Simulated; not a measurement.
# Pd2Pb4, HSE06: a self-consistent calculation at fixed positions

Program: an electronic-structure code (development build), plane waves with its own PAW datasets. The cell is a known structure type with other elements put in, at an estimated volume. It was generated, and needn't be a real material.

## Input

Lengths are in Å, energies in eV and positions fractional. Keys for the starting density, mixing and convergence are left out.

```yaml
crystal:
  lattice:
    - [0.0, 0.0, 5.62470362]
    - [3.64250354, -3.64250354, 2.8123513]
    - [3.64250354, 3.64250354, -2.8123513]
  atoms:
    - { symbol: Pd, position: [0.25, 0.0, 0.0] }
    - { symbol: Pd, position: [0.75, 0.0, 0.0] }
    - { symbol: Pb, position: [0.667, 0.5, 0.834] }
    - { symbol: Pb, position: [0.167, 0.166, 0.5] }
    - { symbol: Pb, position: [0.333, 0.5, 0.166] }
    - { symbol: Pb, position: [0.833, 0.834, 0.5] }
kpoints:
  mp_grid: { grid: [3, 2, 2], shift: [0, 0, 0] }
magnetization:
  spin_polarized: false
scf:
  occupations: { method: fermi_dirac }
hamiltonian:
  pseudopotentials: { kind: paw }
  xc: hse06
basis:
  ecutwfc: 420
```

## Result

The hybrid ran on the mesh above. Its free energy and density were then corrected to a 4×4×4 mesh, by adding the change that a PBE run showed between the two meshes.

- Free energy: -61592.3409 eV per cell, -10265.3901 eV per atom (its zero depends on the PAW datasets)
- Valence electrons: 92
- k-points at the start of the run: 6
- Spin: not polarised

Electrons near each atom are the smooth valence density's integral over a sphere (radii in Å: Pd 1.40, Pb 1.40). The spheres may overlap, only waves up to 11 Å⁻¹ are summed, and the values aren't ionic charges.

| Atom | Electrons |
|---|---|
| Pd 1 | 17.27 |
| Pd 2 | 17.27 |
| Pb 3 | 11.94 |
| Pb 4 | 11.94 |
| Pb 5 | 11.94 |
| Pb 6 | 11.94 |

Long-wave Fourier components of the smooth valence density, as its integral over the cell times exp(-iG·r), in electrons:

| h k l | d, Å | Re | Im |
|---|---|---|---|
| 0 0 1 | 5.151 | 20.0 | 0.00 |
| 0 1 0 | 5.151 | 20.0 | 0.00 |
| 0 1 -1 | 3.643 | 8.85 | 0.00 |
| 0 1 1 | 3.643 | 8.85 | 0.00 |
| 1 0 1 | 2.819 | -20.9 | 0.00 |
| 1 0 -2 | 2.819 | 20.9 | 0.00 |
| 1 1 -2 | 2.819 | -20.9 | 0.00 |
| 1 1 1 | 2.819 | 20.9 | 0.00 |
| 1 2 -1 | 2.819 | 20.9 | 0.00 |
| 1 -1 0 | 2.819 | 20.9 | 0.00 |
| 1 -1 -1 | 2.819 | -20.9 | 0.00 |
| 1 2 0 | 2.819 | -20.9 | 0.00 |
| 2 1 -1 | 2.812 | 5.69 | 0.00 |
| 0 0 2 | 2.576 | 26.7 | 0.00 |

This state isn't known to be the ground state.
